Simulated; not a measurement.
# RbZn3P3, r2SCAN: a self-consistent calculation at fixed positions

Program: an electronic-structure code (development build), plane waves with its own PAW datasets. The cell is a crystal's, with a point defect. It was generated, and needn't be a real material.

## Input

Lengths are in Å, energies in eV and positions fractional. Keys for the starting density, mixing and convergence are left out.

```yaml
crystal:
  lattice:
    - [4.127392, 0.090811, -0.152103]
    - [0.090811, 3.941002, 0.155952]
    - [-0.377287, 0.386836, 10.093422]
  atoms:
    - { symbol: Rb, position: [0.010371, 0.997964, 0.501014] }
    - { symbol: Zn, position: [0.497771, 0.989954, 0.158111] }
    - { symbol: Zn, position: [0.996172, 0.506942, 0.847629] }
    - { symbol: Zn, position: [0.514492, 0.998451, 0.84079] }
    - { symbol: P, position: [0.473729, 0.503975, 0.289026] }
    - { symbol: P, position: [0.511909, 0.502758, 0.718477] }
    - { symbol: P, position: [0.007781, 0.002354, 0.000741] }
kpoints:
  mp_grid: { grid: [5, 5, 2], shift: [0.5, 0.5, 0.0] }
magnetization:
  spin_polarized: false
scf:
  occupations: { method: fermi_dirac }
  lower_state_search: "off"
hamiltonian:
  pseudopotentials: { kind: paw }
  xc: r2scan
basis:
  ecutwfc: 500
```

## Result

- Free energy: -15533.2290 eV per cell, -2219.0327 eV per atom (its zero depends on the PAW datasets)
- Energy extrapolated to zero smearing: -15533.1664 eV per cell
- Valence electrons: 60
- k-points at the start of the run: 26
- Spin: not polarised

Electrons near each atom are the smooth valence density's integral over a sphere (radii in Å: Rb 1.40, Zn 1.40, P 1.39). The spheres may overlap, only waves up to 11 Å⁻¹ are summed, and the values aren't ionic charges.

| Atom | Electrons |
|---|---|
| Rb 1 | 7.47 |
| Zn 2 | 11.30 |
| Zn 3 | 11.41 |
| Zn 4 | 11.44 |
| P 5 | 4.26 |
| P 6 | 4.64 |
| P 7 | 4.46 |

Long-wave Fourier components of the smooth valence density, as its integral over the cell times exp(-iG·r), in electrons:

| h k l | d, Å | Re | Im |
|---|---|---|---|
| 0 0 1 | 10.048 | 13.5 | 9.50 |
| 0 0 2 | 5.024 | -8.37 | 9.80 |
| 1 0 0 | 4.115 | -6.95 | 0.20 |
| 0 1 0 | 3.929 | 12.0 | 1.26 |
| 1 0 -1 | 3.915 | -4.57 | -6.85 |
| 0 1 1 | 3.763 | 3.36 | -7.19 |
| 1 0 1 | 3.709 | -7.78 | 8.33 |
| 0 1 -1 | 3.563 | 3.01 | 7.94 |
| 0 0 3 | 3.349 | -26.0 | 2.01 |
| 1 0 -2 | 3.311 | 15.8 | -8.83 |
| 0 1 2 | 3.223 | 6.12 | -8.88 |
| 1 0 2 | 3.070 | 12.8 | 7.29 |
| 0 1 -2 | 2.981 | 4.78 | 7.63 |
| 1 1 0 | 2.914 | -15.8 | -0.09 |

This state isn't known to be the ground state.
